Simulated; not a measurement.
# I2MnGeTm4, r2SCAN +U: a self-consistent calculation at fixed positions

Program: an electronic-structure code (development build), plane waves with its own PAW datasets. The cell is a known structure type with other elements put in, at an estimated volume. It was generated, and needn't be a real material.

## Input

Lengths are in Å, energies in eV and positions fractional. Keys for the starting density, mixing and convergence are left out.

```yaml
crystal:
  lattice:
    - [-4.166467, 4.166467, 3.454114]
    - [4.166467, -4.166467, 3.454114]
    - [4.166467, 4.166467, -3.454114]
  atoms:
    - { symbol: I, position: [0.5, 0.0, 0.5] }
    - { symbol: I, position: [0.0, 0.5, 0.5] }
    - { symbol: Mn, position: [0.5, 0.5, 0.0] }
    - { symbol: Ge, position: [0.0, 0.0, 0.0] }
    - { symbol: Tm, position: [0.40448, 0.40448, 0.34576] }
    - { symbol: Tm, position: [0.59552, 0.94128, 0.0] }
    - { symbol: Tm, position: [0.05872, 0.05872, 0.65424] }
    - { symbol: Tm, position: [0.94128, 0.59552, 0.0] }
kpoints:
  mp_grid: { grid: [4, 4, 3], shift: [0.0, 0.0, 0.0] }
magnetization:
  spin_polarized: false
scf:
  occupations: { method: cold, width: 0.0109 }
hamiltonian:
  pseudopotentials: { kind: paw }
  xc: r2scan
  hubbard:
    projectors: atomic
    sites:
      - { species: Mn, l: d, u: 5.37, j: 0.91 }
      - { species: Tm, l: f, u: 6.87, j: 0.5 }
basis:
  ecutwfc: 500
```

## Result

- Free energy: -74939.9028 eV per cell, -9367.4879 eV per atom (its zero depends on the PAW datasets)
- Energy extrapolated to zero smearing: -74939.9026 eV per cell
- Valence electrons: 155
- k-points at the start of the run: 17
- Spin: not polarised

Electrons near each atom are the smooth valence density's integral over a sphere (radii in Å: I 1.40, Mn 1.40, Ge 1.40, Tm 1.40). The spheres may overlap, only waves up to 11 Å⁻¹ are summed, and the values aren't ionic charges.

| Atom | Electrons |
|---|---|
| I 1 | 15.16 |
| I 2 | 15.16 |
| Mn 3 | 14.24 |
| Ge 4 | 13.37 |
| Tm 5 | 20.92 |
| Tm 6 | 20.92 |
| Tm 7 | 20.92 |
| Tm 8 | 20.92 |

Eigenvalues of the Hubbard occupation matrices (for one spin):

- Mn 3 3d: 0.02 0.07 0.95 0.96 0.96
- Tm 5 4f: 0.41 1.00 1.00 1.00 1.00 1.00 1.00
- Tm 6 4f: 0.41 1.00 1.00 1.00 1.00 1.00 1.00
- Tm 7 4f: 0.41 1.00 1.00 1.00 1.00 1.00 1.00
- Tm 8 4f: 0.41 1.00 1.00 1.00 1.00 1.00 1.00

Long-wave Fourier components of the smooth valence density, as its integral over the cell times exp(-iG·r), in electrons:

| h k l | d, Å | Re | Im |
|---|---|---|---|
| 0 0 1 | 5.892 | 14.9 | 0.00 |
| 1 -1 0 | 5.892 | 14.9 | 0.00 |
| 0 1 0 | 5.318 | 3.41 | 0.00 |
| 0 1 -1 | 5.318 | 3.41 | 0.00 |
| 1 0 0 | 5.318 | 3.41 | 0.00 |
| 1 0 -1 | 5.318 | 3.41 | 0.00 |
| 1 -1 1 | 4.167 | 7.70 | 0.00 |
| 1 -1 -1 | 4.167 | 7.70 | 0.00 |
| 1 1 -1 | 3.454 | -21.5 | 0.00 |
| 0 1 1 | 3.280 | -2.66 | 48.0 |
| 0 1 -2 | 3.280 | -2.67 | 48.0 |
| 1 0 1 | 3.280 | -2.66 | 48.0 |
| 1 0 -2 | 3.280 | -2.67 | 48.0 |
| 1 -2 0 | 3.280 | -2.66 | 48.0 |

This state isn't known to be the ground state.
